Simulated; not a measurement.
# Ta2LaRb, HSE06 with spin-orbit coupling: a self-consistent calculation at fixed positions

Program: an electronic-structure code (development build), plane waves with its own PAW datasets. The cell is a known structure type with other elements put in, at an estimated volume. It was generated, and needn't be a real material.

## Input

Lengths are in Å, energies in eV and positions fractional. Keys for the starting density, mixing and convergence are left out.

```yaml
crystal:
  lattice:
    - [4.159489, 0.0, 0.0]
    - [-2.079745, 3.602225, 0.0]
    - [0.0, -2.40148, 7.418549]
  atoms:
    - { symbol: Ta, position: [0.2351, 0.4702, 0.7053] }
    - { symbol: Ta, position: [0.7649, 0.5298, 0.2947] }
    - { symbol: La, position: [0.5, 0.0, 0.5] }
    - { symbol: Rb, position: [0.0, 0.0, 0.0] }
kpoints:
  mp_grid: { grid: [3, 3, 1], shift: [0, 0, 0] }
magnetization:
  noncollinear: true
  spin_orbit: true
scf:
  occupations: { method: fermi_dirac }
hamiltonian:
  pseudopotentials: { kind: paw_fr }
  xc: hse06
basis:
  ecutwfc: 420
```

## Result

The hybrid ran on the mesh above. Its free energy and density were then corrected to a 5×5×3 mesh, by adding the change that a PBE run showed between the two meshes.

- Free energy: -29386.7847 eV per cell, -7346.6962 eV per atom (its zero depends on the PAW datasets)
- Valence electrons: 46
- k-points at the start of the run: 4
- Spin: spinor wavefunctions, with every site's spin moment under 0.01 μB

Electrons near each atom are the smooth valence density's integral over a sphere (radii in Å: Ta 1.40, La 1.40, Rb 1.40). The spheres may overlap, only waves up to 11 Å⁻¹ are summed, and the values aren't ionic charges.

| Atom | Electrons |
|---|---|
| Ta 1 | 11.05 |
| Ta 2 | 11.05 |
| La 3 | 8.77 |
| Rb 4 | 7.60 |

Long-wave Fourier components of the smooth valence density, as its integral over the cell times exp(-iG·r), in electrons:

| h k l | d, Å | Re | Im |
|---|---|---|---|
| 0 0 1 | 7.418 | -7.90 | 0.00 |
| 0 0 2 | 3.709 | -2.80 | 0.00 |
| 0 1 -1 | 3.556 | 1.20 | 0.00 |
| 1 0 0 | 3.556 | 1.23 | 0.00 |
| 1 -1 0 | 3.556 | 1.23 | 0.00 |
| 0 1 0 | 3.427 | -4.83 | 0.00 |
| 1 0 -1 | 3.427 | -4.84 | 0.00 |
| 1 -1 1 | 3.427 | -4.84 | 0.00 |
| 0 1 -2 | 3.024 | 20.2 | 0.00 |
| 1 0 1 | 3.024 | 20.2 | 0.00 |
| 1 -1 -1 | 3.024 | 20.2 | 0.00 |
| 1 0 -2 | 2.800 | 5.81 | 0.00 |
| 0 1 1 | 2.800 | 5.80 | 0.00 |
| 1 -1 2 | 2.800 | 5.81 | 0.00 |

A later search on this cell and these settings reached a lower state, so the state above isn't the ground state.
